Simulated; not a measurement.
# WSb2Cl6Te, a composed functional: a self-consistent calculation at fixed positions

Program: an electronic-structure code (development build), plane waves with its own PAW datasets. The cell is a crystal's, with a point defect. It was generated, and needn't be a real material.

## Input

Lengths are in Å, energies in eV and positions fractional. Keys for the starting density, mixing and convergence are left out.

```yaml
crystal:
  lattice:
    - [0.003357, 5.047435, 5.092487]
    - [5.053084, 0.026125, 5.069719]
    - [5.063166, 5.034749, 0.016043]
  atoms:
    - { symbol: W, position: [0.015796, 0.938462, 0.021297] }
    - { symbol: Sb, position: [0.272404, 0.201678, 0.252153] }
    - { symbol: Sb, position: [0.749753, 0.773946, 0.754315] }
    - { symbol: Cl, position: [0.245005, 0.76687, 0.734693] }
    - { symbol: Cl, position: [0.705281, 0.246151, 0.783713] }
    - { symbol: Cl, position: [0.745115, 0.254618, 0.240182] }
    - { symbol: Cl, position: [0.252203, 0.752495, 0.25674] }
    - { symbol: Cl, position: [0.835898, 0.722854, 0.202156] }
    - { symbol: Cl, position: [0.235418, 0.206051, 0.808892] }
    - { symbol: Te, position: [0.593918, 0.470039, 0.428236] }
kpoints:
  mp_grid: { grid: [3, 3, 3], shift: [0.5, 0.5, 0.5] }
magnetization:
  spin_polarized: false
scf:
  occupations: { method: methfessel_paxton, width: 0.0421 }
  lower_state_search: "off"
hamiltonian:
  pseudopotentials: { kind: paw }
  xc:
    exchange: { pbe: { weight: 1.0, kappa: 1.265, mu: 0.1853 } }
    correlation: pbesol
basis:
  ecutwfc: 420
```

## Result

- Free energy: -36714.0233 eV per cell, -3671.4023 eV per atom (its zero depends on the PAW datasets)
- Energy extrapolated to zero smearing: -36714.0234 eV per cell
- Valence electrons: 102
- k-points at the start of the run: 14
- Spin: not polarised

Electrons near each atom are the smooth valence density's integral over a sphere (radii in Å: W 1.40, Sb 1.40, Cl 1.28, Te 1.40). The spheres may overlap, only waves up to 11 Å⁻¹ are summed, and the values aren't ionic charges.

| Atom | Electrons |
|---|---|
| W 1 | 12.72 |
| Sb 2 | 12.77 |
| Sb 3 | 12.78 |
| Cl 4 | 6.22 |
| Cl 5 | 6.19 |
| Cl 6 | 6.47 |
| Cl 7 | 6.25 |
| Cl 8 | 6.66 |
| Cl 9 | 6.18 |
| Te 10 | 14.38 |

Long-wave Fourier components of the smooth valence density, as its integral over the cell times exp(-iG·r), in electrons:

| h k l | d, Å | Re | Im |
|---|---|---|---|
| 1 1 1 | 5.852 | -6.51 | 1.10 |
| 1 0 0 | 5.846 | 0.29 | 5.31 |
| 0 0 1 | 5.827 | 4.05 | -7.53 |
| 0 1 0 | 5.811 | 4.34 | 2.36 |
| 1 1 0 | 5.073 | 9.60 | -1.02 |
| 0 1 1 | 5.056 | 7.64 | 9.53 |
| 1 0 1 | 5.028 | 9.72 | -3.78 |
| 2 1 1 | 3.585 | 30.0 | -5.16 |
| 1 0 -1 | 3.584 | 26.8 | -6.05 |
| 1 2 1 | 3.579 | 27.8 | 6.96 |
| 1 1 2 | 3.570 | 28.9 | 4.04 |
| 1 -1 0 | 3.561 | 24.5 | -19.8 |
| 0 1 -1 | 3.557 | 29.3 | -0.85 |
| 2 1 0 | 3.062 | -6.13 | 9.79 |

This state isn't known to be the ground state.
